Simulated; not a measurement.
# Cl4Fe8, r2SCAN: a self-consistent calculation at fixed positions

Program: an electronic-structure code (development build), plane waves with its own PAW datasets. The cell is a known structure type with other elements put in, then strained and with its atoms displaced. It was generated, and needn't be a real material.

## Input

Lengths are in Å, energies in eV and positions fractional. Keys for the starting density, mixing and convergence are left out.

```yaml
crystal:
  lattice:
    - [4.948407, -0.040144, 0.031288]
    - [-2.508969, 4.428365, 0.062791]
    - [0.051996, 0.150512, 8.308429]
  atoms:
    - { symbol: Cl, position: [0.326565, 0.659438, 0.573932] }
    - { symbol: Cl, position: [0.664401, 0.341812, 0.072325] }
    - { symbol: Cl, position: [0.349105, 0.683312, 0.932635] }
    - { symbol: Cl, position: [0.676117, 0.338644, 0.436716] }
    - { symbol: Fe, position: [0.006877, 0.005536, 0.500192] }
    - { symbol: Fe, position: [0.009434, 0.018282, 0.004718] }
    - { symbol: Fe, position: [0.175506, 0.347977, 0.248215] }
    - { symbol: Fe, position: [0.832981, 0.171894, 0.753861] }
    - { symbol: Fe, position: [0.675104, 0.8393, 0.248494] }
    - { symbol: Fe, position: [0.827062, 0.64318, 0.754993] }
    - { symbol: Fe, position: [0.178656, 0.832557, 0.255498] }
    - { symbol: Fe, position: [0.328957, 0.163111, 0.749735] }
kpoints:
  mp_grid: { grid: [4, 4, 2], shift: [0.0, 0.5, 0.0] }
magnetization:
  spin_polarized: false
scf:
  occupations: { method: fermi_dirac }
  lower_state_search: "off"
hamiltonian:
  pseudopotentials: { kind: paw }
  xc: r2scan
basis:
  ecutwfc: 500
```

## Result

- Free energy: -40201.4234 eV per cell, -3350.1186 eV per atom (its zero depends on the PAW datasets)
- Energy extrapolated to zero smearing: -40200.8419 eV per cell
- Valence electrons: 156
- k-points at the start of the run: 16
- Spin: not polarised

Electrons near each atom are the smooth valence density's integral over a sphere (radii in Å: Cl 1.28, Fe 1.40). The spheres may overlap, only waves up to 11 Å⁻¹ are summed, and the values aren't ionic charges.

| Atom | Electrons |
|---|---|
| Cl 1 | 6.17 |
| Cl 2 | 6.16 |
| Cl 3 | 6.17 |
| Cl 4 | 6.16 |
| Fe 5 | 15.46 |
| Fe 6 | 15.49 |
| Fe 7 | 15.52 |
| Fe 8 | 15.54 |
| Fe 9 | 15.57 |
| Fe 10 | 15.46 |
| Fe 11 | 15.52 |
| Fe 12 | 15.57 |

Long-wave Fourier components of the smooth valence density, as its integral over the cell times exp(-iG·r), in electrons:

| h k l | d, Å | Re | Im |
|---|---|---|---|
| 0 0 1 | 8.304 | 0.56 | -0.23 |
| 0 1 0 | 4.406 | 27.9 | -2.42 |
| 1 -1 0 | 4.345 | 27.8 | 0.38 |
| 1 0 0 | 4.284 | 29.2 | -1.50 |
| 0 0 2 | 4.152 | -40.4 | 0.37 |
| 0 1 1 | 3.951 | 17.4 | -2.16 |
| 1 -1 -1 | 3.860 | -16.5 | 2.29 |
| 1 0 1 | 3.853 | -16.8 | 0.95 |
| 1 -1 1 | 3.840 | 17.8 | 0.32 |
| 0 1 -1 | 3.835 | -17.1 | 0.38 |
| 1 0 -1 | 3.764 | 15.6 | 0.67 |
| 0 1 2 | 3.078 | 7.70 | -0.90 |
| 1 0 2 | 3.025 | 6.97 | -0.21 |
| 1 -1 -2 | 3.011 | 8.11 | 1.86 |

This state isn't known to be the ground state.
